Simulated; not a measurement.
# ThCs2Cl6, a composed functional: a self-consistent calculation at fixed positions

Program: an electronic-structure code (development build), plane waves with its own PAW datasets. The cell is a known structure type with other elements put in, at an estimated volume. It was generated, and needn't be a real material.

## Input

Lengths are in Å, energies in eV and positions fractional. Keys for the starting density, mixing and convergence are left out.

```yaml
crystal:
  lattice:
    - [0.0, 5.294382, 5.294382]
    - [5.294382, 0.0, 5.294382]
    - [5.294382, 5.294382, 0.0]
  atoms:
    - { symbol: Th, position: [0.0, 0.0, 0.0] }
    - { symbol: Cs, position: [0.25, 0.25, 0.25] }
    - { symbol: Cs, position: [0.75, 0.75, 0.75] }
    - { symbol: Cl, position: [0.2312, 0.7688, 0.7688] }
    - { symbol: Cl, position: [0.7688, 0.2312, 0.7688] }
    - { symbol: Cl, position: [0.7688, 0.2312, 0.2312] }
    - { symbol: Cl, position: [0.2312, 0.7688, 0.2312] }
    - { symbol: Cl, position: [0.7688, 0.7688, 0.2312] }
    - { symbol: Cl, position: [0.2312, 0.2312, 0.7688] }
kpoints:
  mp_grid: { grid: [2, 2, 2], shift: [0, 0, 0] }
magnetization:
  spin_polarized: false
scf:
  occupations: { method: fermi_dirac }
hamiltonian:
  pseudopotentials: { kind: paw }
  xc:
    exchange: pbe
    correlation: pbe
    exx: { coeff: 0.261, omega: 0.324 }
basis:
  ecutwfc: 420
```

## Result

The hybrid ran on the mesh above. Its free energy and density were then corrected to a 3×3×3 mesh, by adding the change that a PBE run showed between the two meshes.

- Free energy: -31086.5679 eV per cell, -3454.0631 eV per atom (its zero depends on the PAW datasets)
- Valence electrons: 72
- k-points at the start of the run: 3
- Spin: not polarised

Electrons near each atom are the smooth valence density's integral over a sphere (radii in Å: Th 1.40, Cs 1.40, Cl 1.28). The spheres may overlap, only waves up to 11 Å⁻¹ are summed, and the values aren't ionic charges.

| Atom | Electrons |
|---|---|
| Th 1 | 9.05 |
| Cs 2 | 6.68 |
| Cs 3 | 6.68 |
| Cl 4 | 6.37 |
| Cl 5 | 6.37 |
| Cl 6 | 6.37 |
| Cl 7 | 6.37 |
| Cl 8 | 6.37 |
| Cl 9 | 6.37 |

Long-wave Fourier components of the smooth valence density, as the integral over the cell of the density times exp(-iG·r), in electrons:

| h k l | d, Å | Re | Im |
|---|---|---|---|
| 0 0 1 | 6.113 | 13.0 | 0.00 |
| 0 1 0 | 6.113 | 13.0 | 0.00 |
| 1 0 0 | 6.113 | 13.0 | 0.00 |
| 1 1 1 | 6.113 | 13.0 | 0.00 |
| 0 1 1 | 5.294 | 7.76 | 0.00 |
| 1 0 1 | 5.294 | 7.76 | 0.00 |
| 1 1 0 | 5.294 | 7.76 | 0.00 |
| 0 1 -1 | 3.744 | 5.62 | 0.00 |
| 1 0 -1 | 3.744 | 5.62 | 0.00 |
| 1 1 2 | 3.744 | 5.62 | 0.00 |
| 1 2 1 | 3.744 | 5.62 | 0.00 |
| 1 -1 0 | 3.744 | 5.62 | 0.00 |
| 2 1 1 | 3.744 | 5.62 | 0.00 |
| 1 1 -1 | 3.193 | 3.49 | 0.00 |

This state isn't known to be the ground state.
